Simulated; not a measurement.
# IrLiGa2, r2SCAN: a self-consistent calculation at fixed positions

Program: an electronic-structure code (development build), plane waves with its own PAW datasets. The cell is strained, with displaced atoms. It was generated, and needn't be a real material.

## Input

Lengths are in Å, energies in eV and positions fractional. Keys for the starting density, mixing and convergence are left out.

```yaml
crystal:
  lattice:
    - [-0.021833, 2.992142, 2.999215]
    - [3.129808, -0.075865, 3.053247]
    - [3.076285, 2.992651, -0.022342]
  atoms:
    - { symbol: Ir, position: [0.996127, 0.012974, 0.001088] }
    - { symbol: Li, position: [0.502267, 0.502465, 0.498223] }
    - { symbol: Ga, position: [0.253979, 0.232479, 0.252156] }
    - { symbol: Ga, position: [0.752535, 0.746905, 0.741061] }
kpoints:
  mp_grid: { grid: [5, 5, 5], shift: [0.0, 0.5, 0.5] }
magnetization:
  spin_polarized: false
scf:
  occupations: { method: methfessel_paxton, width: 0.1016 }
  lower_state_search: "off"
hamiltonian:
  pseudopotentials: { kind: paw }
  xc: r2scan
basis:
  ecutwfc: 500
```

## Result

- Free energy: -19736.4527 eV per cell, -4934.1132 eV per atom (its zero depends on the PAW datasets)
- Energy extrapolated to zero smearing: -19736.4523 eV per cell
- Valence electrons: 46
- k-points at the start of the run: 63
- Spin: not polarised

Electrons near each atom are the smooth valence density's integral over a sphere (radii in Å: Ir 1.40, Li 1.40, Ga 1.40). The spheres may overlap, only waves up to 11 Å⁻¹ are summed, and the values aren't ionic charges.

| Atom | Electrons |
|---|---|
| Ir 1 | 16.14 |
| Li 2 | 3.04 |
| Ga 3 | 12.18 |
| Ga 4 | 12.15 |

Long-wave Fourier components of the smooth valence density, as its integral over the cell times exp(-iG·r), in electrons:

| h k l | d, Å | Re | Im |
|---|---|---|---|
| 0 1 0 | 3.604 | 10.5 | -0.88 |
| 0 0 1 | 3.522 | 8.79 | -0.12 |
| 1 0 0 | 3.519 | 9.38 | 0.32 |
| 1 1 1 | 3.486 | 9.27 | -0.72 |
| 0 1 1 | 3.113 | -6.21 | -2.54 |
| 1 1 0 | 3.037 | -6.25 | -1.46 |
| 1 0 1 | 3.029 | -6.25 | 0.15 |
| 1 -1 0 | 2.198 | 22.9 | -0.57 |
| 1 2 1 | 2.184 | 22.7 | 0.93 |
| 0 1 -1 | 2.172 | 22.7 | 0.12 |
| 1 0 -1 | 2.163 | 22.7 | -0.45 |
| 1 1 2 | 2.145 | 22.4 | 0.81 |
| 2 1 1 | 2.118 | 22.2 | 0.36 |
| 0 2 1 | 1.891 | 2.79 | -0.95 |

This state isn't known to be the ground state.
